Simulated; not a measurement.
# Ni4Ti4As4, LDA with spin-orbit coupling: a self-consistent calculation at fixed positions

Program: an electronic-structure code (development build), plane waves with its own PAW datasets. The cell is a known structure type with other elements put in, then strained and with its atoms displaced. It was generated, and needn't be a real material.

## Input

Lengths are in Å, energies in eV and positions fractional. Keys for the starting density, mixing and convergence are left out.

```yaml
crystal:
  lattice:
    - [6.117459, -0.010617, -0.000713]
    - [-0.006396, 3.670844, -0.021222]
    - [-0.000831, -0.041087, 7.136961]
  atoms:
    - { symbol: Ni, position: [0.854307, 0.256822, 0.059016] }
    - { symbol: Ni, position: [0.656727, 0.713023, 0.556021] }
    - { symbol: Ni, position: [0.358078, 0.217762, 0.432712] }
    - { symbol: Ni, position: [0.157186, 0.772895, 0.928711] }
    - { symbol: Ti, position: [0.978175, 0.264505, 0.691982] }
    - { symbol: Ti, position: [0.528575, 0.767122, 0.196428] }
    - { symbol: Ti, position: [0.47784, 0.231088, 0.820611] }
    - { symbol: Ti, position: [0.027001, 0.763817, 0.336974] }
    - { symbol: As, position: [0.23873, 0.268209, 0.13124] }
    - { symbol: As, position: [0.25902, 0.760101, 0.599897] }
    - { symbol: As, position: [0.732339, 0.262165, 0.385066] }
    - { symbol: As, position: [0.761535, 0.768326, 0.877184] }
kpoints:
  mp_grid: { grid: [3, 5, 3], shift: [0.5, 0.5, 0.0] }
magnetization:
  noncollinear: true
  spin_orbit: true
scf:
  occupations: { method: cold, width: 0.1637 }
hamiltonian:
  pseudopotentials: { kind: paw_fr }
  xc: lda
basis:
  ecutwfc: 420
```

## Result

- Free energy: -52000.9593 eV per cell, -4333.4133 eV per atom (its zero depends on the PAW datasets)
- Energy extrapolated to zero smearing: -52000.9616 eV per cell
- Valence electrons: 180
- k-points at the start of the run: 23
- Spin: spinor wavefunctions, with every site's spin moment under 0.01 μB

Electrons near each atom are the smooth valence density's integral over a sphere (radii in Å: Ni 1.38, Ti 1.40, As 1.40). The spheres may overlap, only waves up to 11 Å⁻¹ are summed, and the values aren't ionic charges.

| Atom | Electrons |
|---|---|
| Ni 1 | 18.09 |
| Ni 2 | 18.31 |
| Ni 3 | 18.41 |
| Ni 4 | 18.01 |
| Ti 5 | 11.10 |
| Ti 6 | 11.10 |
| Ti 7 | 11.01 |
| Ti 8 | 11.18 |
| As 9 | 14.63 |
| As 10 | 14.82 |
| As 11 | 14.86 |
| As 12 | 14.68 |

Long-wave Fourier components of the smooth valence density, as its integral over the cell times exp(-iG·r), in electrons:

| h k l | d, Å | Re | Im |
|---|---|---|---|
| 0 0 1 | 7.137 | -3.83 | -1.02 |
| 1 0 0 | 6.117 | -0.64 | 0.24 |
| 1 0 -1 | 4.645 | 23.1 | -2.71 |
| 1 0 1 | 4.644 | 20.2 | 3.20 |
| 0 1 0 | 3.671 | 2.83 | -0.19 |
| 0 0 2 | 3.568 | 23.6 | 6.68 |
| 0 1 -1 | 3.280 | 24.2 | -3.42 |
| 0 1 1 | 3.249 | -19.3 | -2.88 |
| 1 -1 0 | 3.152 | -1.57 | -7.10 |
| 1 1 0 | 3.143 | -0.32 | -5.52 |
| 1 0 -2 | 3.083 | 5.40 | 2.52 |
| 1 0 2 | 3.082 | -4.28 | -0.27 |
| 2 0 0 | 3.059 | -29.3 | -0.68 |
| 1 -1 1 | 2.894 | -7.67 | 7.24 |

This state isn't known to be the ground state.
